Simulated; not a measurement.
# Ta2O6Li2, PBE with spin-orbit coupling: a self-consistent calculation at fixed positions

Program: an electronic-structure code (development build), plane waves with its own PAW datasets. The cell is strained, with displaced atoms. It was generated, and needn't be a real material.

## Input

Lengths are in Å, energies in eV and positions fractional. Keys for the starting density, mixing and convergence are left out.

```yaml
crystal:
  lattice:
    - [5.118201, -0.006596, -0.003585]
    - [-2.564813, 4.427673, 0.002785]
    - [-2.564201, 1.479111, 4.546244]
  atoms:
    - { symbol: Ta, position: [0.01969, 0.022687, 0.994408] }
    - { symbol: Ta, position: [0.509136, 0.505159, 0.503186] }
    - { symbol: O, position: [0.109414, 0.261144, 0.212608] }
    - { symbol: O, position: [0.710799, 0.637974, 0.221222] }
    - { symbol: O, position: [0.354863, 0.894418, 0.217985] }
    - { symbol: O, position: [0.223187, 0.404492, 0.691321] }
    - { symbol: O, position: [0.853731, 0.749299, 0.726039] }
    - { symbol: O, position: [0.626176, 0.13077, 0.720418] }
    - { symbol: Li, position: [0.269014, 0.688631, 0.867949] }
    - { symbol: Li, position: [0.799806, 0.211328, 0.336731] }
kpoints:
  mp_grid: { grid: [4, 4, 4], shift: [0.0, 0.0, 0.0] }
magnetization:
  noncollinear: true
  spin_orbit: true
scf:
  occupations: { method: fermi_dirac }
hamiltonian:
  pseudopotentials: { kind: paw_fr }
  xc: pbe
basis:
  ecutwfc: 420
```

## Result

- Free energy: -23735.0202 eV per cell, -2373.5020 eV per atom (its zero depends on the PAW datasets)
- Energy extrapolated to zero smearing: -23735.0202 eV per cell
- Valence electrons: 68
- k-points at the start of the run: 36
- Spin: spinor wavefunctions, with every site's spin moment under 0.01 μB

Electrons near each atom are the smooth valence density's integral over a sphere (radii in Å: Ta 1.40, O 0.95, Li 1.40). The spheres may overlap, only waves up to 11 Å⁻¹ are summed, and the values aren't ionic charges.

| Atom | Electrons |
|---|---|
| Ta 1 | 12.21 |
| Ta 2 | 12.25 |
| O 3 | 5.87 |
| O 4 | 5.80 |
| O 5 | 5.87 |
| O 6 | 5.84 |
| O 7 | 5.86 |
| O 8 | 5.81 |
| Li 9 | 3.39 |
| Li 10 | 3.39 |

Long-wave Fourier components of the smooth valence density, as its integral over the cell times exp(-iG·r), in electrons:

| h k l | d, Å | Re | Im |
|---|---|---|---|
| 0 0 1 | 4.544 | -0.10 | 0.07 |
| 1 -1 -1 | 4.220 | 0.09 | 0.65 |
| 1 0 0 | 4.208 | 0.28 | -0.28 |
| 0 1 0 | 4.208 | -0.81 | -0.62 |
| 1 -1 0 | 3.715 | 15.8 | 4.03 |
| 1 0 -1 | 3.713 | 16.9 | -4.12 |
| 0 1 1 | 3.712 | 16.0 | 0.28 |
| 1 -1 -2 | 2.704 | 9.02 | 3.04 |
| 0 1 -1 | 2.699 | 11.4 | 3.44 |
| 1 0 1 | 2.699 | 9.29 | -3.17 |
| 2 -1 -1 | 2.559 | 1.44 | -3.18 |
| 1 -2 -1 | 2.558 | 3.69 | 0.12 |
| 1 1 0 | 2.553 | 2.80 | -2.48 |
| 1 0 -2 | 2.322 | 1.26 | -2.54 |

This state isn't known to be the ground state.
